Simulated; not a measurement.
# Sr2GaTaO6, r2SCAN: a self-consistent calculation at fixed positions

Program: an electronic-structure code (development build), plane waves with its own PAW datasets. The cell is a slab in vacuum. It was generated, and needn't be a real material.

## Input

Lengths are in Å, energies in eV and positions fractional. Keys for the starting density, mixing and convergence are left out.

```yaml
crystal:
  lattice:
    - [5.654667, 0.0, 0.0]
    - [2.8492, -4.809499, 0.0]
    - [0.0, 0.0, 20.65134087]
  atoms:
    - { symbol: Sr, position: [0.436671, 0.450604, 0.58145635] }
    - { symbol: Sr, position: [0.114039, 0.113167, 0.4761908] }
    - { symbol: Ga, position: [0.773794, 0.815724, 0.53187725] }
    - { symbol: Ta, position: [0.473667, 0.453802, 0.41159555] }
    - { symbol: O, position: [0.934989, 0.464343, 0.58840445] }
    - { symbol: O, position: [0.631831, 0.121196, 0.47708708] }
    - { symbol: O, position: [0.924636, 0.974887, 0.58693959] }
    - { symbol: O, position: [0.126652, 0.646171, 0.47378978] }
    - { symbol: O, position: [0.661519, 0.628504, 0.46998178] }
    - { symbol: O, position: [0.42734, 0.949522, 0.58444472] }
kpoints:
  mp_grid: { grid: [4, 4, 1], shift: [0.5, 0.5, 0.0] }
magnetization:
  spin_polarized: false
scf:
  occupations: { method: fermi_dirac, width: 0.0398 }
  lower_state_search: "off"
hamiltonian:
  pseudopotentials: { kind: paw }
  xc: r2scan
efield:
  axis: 3
  dipole_correction: true
  amplitude: 0.202
basis:
  ecutwfc: 500
```

## Result

- Free energy: -24253.6349 eV per cell, -2425.3635 eV per atom (its zero depends on the PAW datasets)
- Energy extrapolated to zero smearing: -24253.6109 eV per cell
- Valence electrons: 82
- k-points at the start of the run: 8
- Spin: not polarised

Electrons near each atom are the smooth valence density's integral over a sphere (radii in Å: Sr 1.40, Ga 1.40, Ta 1.40, O 0.95). The spheres may overlap, only waves up to 11 Å⁻¹ are summed, and the values aren't ionic charges.

| Atom | Electrons |
|---|---|
| Sr 1 | 7.96 |
| Sr 2 | 8.01 |
| Ga 3 | 13.05 |
| Ta 4 | 10.82 |
| O 5 | 5.42 |
| O 6 | 5.69 |
| O 7 | 5.51 |
| O 8 | 5.62 |
| O 9 | 5.62 |
| O 10 | 5.47 |

Long-wave Fourier components of the smooth valence density, as its integral over the cell times exp(-iG·r), in electrons:

| h k l | d, Å | Re | Im |
|---|---|---|---|
| 0 0 1 | 20.651 | -74.5 | 5.54 |
| 0 0 2 | 10.326 | 55.1 | -9.34 |
| 0 0 3 | 6.884 | -30.5 | 9.80 |
| 0 0 4 | 5.163 | 8.18 | -6.26 |
| 1 1 0 | 4.884 | 1.13 | 9.31 |
| 1 0 0 | 4.865 | -6.51 | 9.03 |
| 0 1 0 | 4.809 | -3.72 | 6.54 |
| 1 1 1 | 4.753 | 0.77 | -14.3 |
| 1 1 -1 | 4.753 | -0.49 | -2.71 |
| 1 0 1 | 4.735 | 2.37 | -4.42 |
| 1 0 -1 | 4.735 | 7.78 | -13.5 |
| 0 1 1 | 4.684 | -0.48 | -1.76 |
| 0 1 -1 | 4.684 | 5.03 | -11.9 |
| 1 1 2 | 4.415 | -3.89 | 16.3 |

This state isn't known to be the ground state.
